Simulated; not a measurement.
# Pd4Pt4Hg2, r2SCAN: a self-consistent calculation at fixed positions

Program: an electronic-structure code (development build), plane waves with its own PAW datasets. The cell is a known structure type with other elements put in, at an estimated volume. It was generated, and needn't be a real material.

## Input

Lengths are in Å, energies in eV and positions fractional. Keys for the starting density, mixing and convergence are left out.

```yaml
crystal:
  lattice:
    - [7.00381, 0.0, 0.0]
    - [0.0, 7.00381, 0.0]
    - [0.0, 0.0, 3.370949]
  atoms:
    - { symbol: Pd, position: [0.3745, 0.8745, 0.0] }
    - { symbol: Pd, position: [0.1255, 0.3745, 0.0] }
    - { symbol: Pd, position: [0.6255, 0.1255, 0.0] }
    - { symbol: Pd, position: [0.8745, 0.6255, 0.0] }
    - { symbol: Pt, position: [0.176, 0.676, 0.5] }
    - { symbol: Pt, position: [0.324, 0.176, 0.5] }
    - { symbol: Pt, position: [0.824, 0.324, 0.5] }
    - { symbol: Pt, position: [0.676, 0.824, 0.5] }
    - { symbol: Hg, position: [0.0, 0.0, 0.0] }
    - { symbol: Hg, position: [0.5, 0.5, 0.0] }
kpoints:
  mp_grid: { grid: [3, 3, 5], shift: [0.5, 0.5, 0.5] }
magnetization:
  spin_polarized: false
scf:
  occupations: { method: fermi_dirac }
  lower_state_search: "off"
hamiltonian:
  pseudopotentials: { kind: paw }
  xc: r2scan
basis:
  ecutwfc: 500
```

## Result

- Free energy: -105743.7355 eV per cell, -10574.3736 eV per atom (its zero depends on the PAW datasets)
- Energy extrapolated to zero smearing: -105743.5714 eV per cell
- Valence electrons: 184
- k-points at the start of the run: 9
- Spin: not polarised

Electrons near each atom are the smooth valence density's integral over a sphere (radii in Å: Pd 1.40, Pt 1.40, Hg 1.40). The spheres may overlap, only waves up to 11 Å⁻¹ are summed, and the values aren't ionic charges.

| Atom | Electrons |
|---|---|
| Pd 1 | 17.54 |
| Pd 2 | 17.54 |
| Pd 3 | 17.54 |
| Pd 4 | 17.54 |
| Pt 5 | 16.99 |
| Pt 6 | 16.99 |
| Pt 7 | 16.99 |
| Pt 8 | 16.99 |
| Hg 9 | 18.62 |
| Hg 10 | 18.62 |

Long-wave Fourier components of the smooth valence density, as its integral over the cell times exp(-iG·r), in electrons:

| h k l | d, Å | Re | Im |
|---|---|---|---|
| 1 1 0 | 4.952 | -8.95 | 0.00 |
| 1 -1 0 | 4.952 | -8.95 | 0.00 |
| 0 2 0 | 3.502 | -1.89 | 0.00 |
| 2 0 0 | 3.502 | -1.89 | 0.00 |
| 0 0 1 | 3.371 | 29.8 | 0.00 |
| 1 2 0 | 3.132 | 1.73 | 0.00 |
| 1 -2 0 | 3.132 | -1.73 | 0.00 |
| 2 1 0 | 3.132 | -1.73 | 0.00 |
| 2 -1 0 | 3.132 | 1.73 | 0.00 |
| 1 1 1 | 2.787 | 9.81 | 0.00 |
| 1 1 -1 | 2.787 | 9.81 | 0.00 |
| 1 -1 1 | 2.787 | 9.81 | 0.00 |
| 1 -1 -1 | 2.787 | 9.81 | 0.00 |
| 2 2 0 | 2.476 | 33.2 | 0.00 |

This state isn't known to be the ground state.
